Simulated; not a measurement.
# InLi2Au, r2SCAN: a self-consistent calculation at fixed positions

Program: an electronic-structure code (development build), plane waves with its own PAW datasets. The cell is a known structure type with other elements put in, then strained and with its atoms displaced. It was generated, and needn't be a real material.

## Input

Lengths are in Å, energies in eV and positions fractional. Keys for the starting density, mixing and convergence are left out.

```yaml
crystal:
  lattice:
    - [-0.000223, 3.098576, 3.101292]
    - [3.105194, -0.002762, 3.10383]
    - [3.104245, 3.100164, -0.001812]
  atoms:
    - { symbol: In, position: [0.024155, 0.980845, 0.992914] }
    - { symbol: Li, position: [0.500461, 0.499338, 0.502137] }
    - { symbol: Li, position: [0.240713, 0.246795, 0.259081] }
    - { symbol: Au, position: [0.736385, 0.757205, 0.74852] }
kpoints:
  mp_grid: { grid: [5, 5, 5], shift: [0.5, 0.5, 0.0] }
magnetization:
  spin_polarized: false
scf:
  occupations: { method: fermi_dirac }
  lower_state_search: "off"
hamiltonian:
  pseudopotentials: { kind: paw }
  xc: r2scan
basis:
  ecutwfc: 500
```

## Result

- Free energy: -19187.3894 eV per cell, -4796.8474 eV per atom (its zero depends on the PAW datasets)
- Energy extrapolated to zero smearing: -19187.3746 eV per cell
- Valence electrons: 38
- k-points at the start of the run: 63
- Spin: not polarised

Electrons near each atom are the smooth valence density's integral over a sphere (radii in Å: In 1.40, Li 1.40, Au 1.40). The spheres may overlap, only waves up to 11 Å⁻¹ are summed, and the values aren't ionic charges.

| Atom | Electrons |
|---|---|
| In 1 | 11.75 |
| Li 2 | 2.96 |
| Li 3 | 2.91 |
| Au 4 | 18.08 |

Long-wave Fourier components of the smooth valence density, as its integral over the cell times exp(-iG·r), in electrons:

| h k l | d, Å | Re | Im |
|---|---|---|---|
| 0 1 0 | 3.586 | 7.22 | 12.4 |
| 0 0 1 | 3.584 | 6.37 | 11.8 |
| 1 0 0 | 3.582 | 5.49 | 10.0 |
| 1 1 1 | 3.581 | 7.25 | -11.2 |
| 0 1 1 | 3.105 | -4.36 | 1.78 |
| 1 1 0 | 3.103 | -4.23 | -0.88 |
| 1 0 1 | 3.101 | -4.25 | -2.02 |
| 1 2 1 | 2.195 | 16.5 | 0.80 |
| 0 1 -1 | 2.195 | 16.5 | 0.11 |
| 1 0 -1 | 2.195 | 16.4 | -0.23 |
| 1 -1 0 | 2.194 | 16.3 | -0.34 |
| 1 1 2 | 2.194 | 16.5 | 0.69 |
| 2 1 1 | 2.192 | 16.4 | 0.45 |
| 0 2 1 | 1.873 | 2.19 | -3.53 |

This state isn't known to be the ground state.
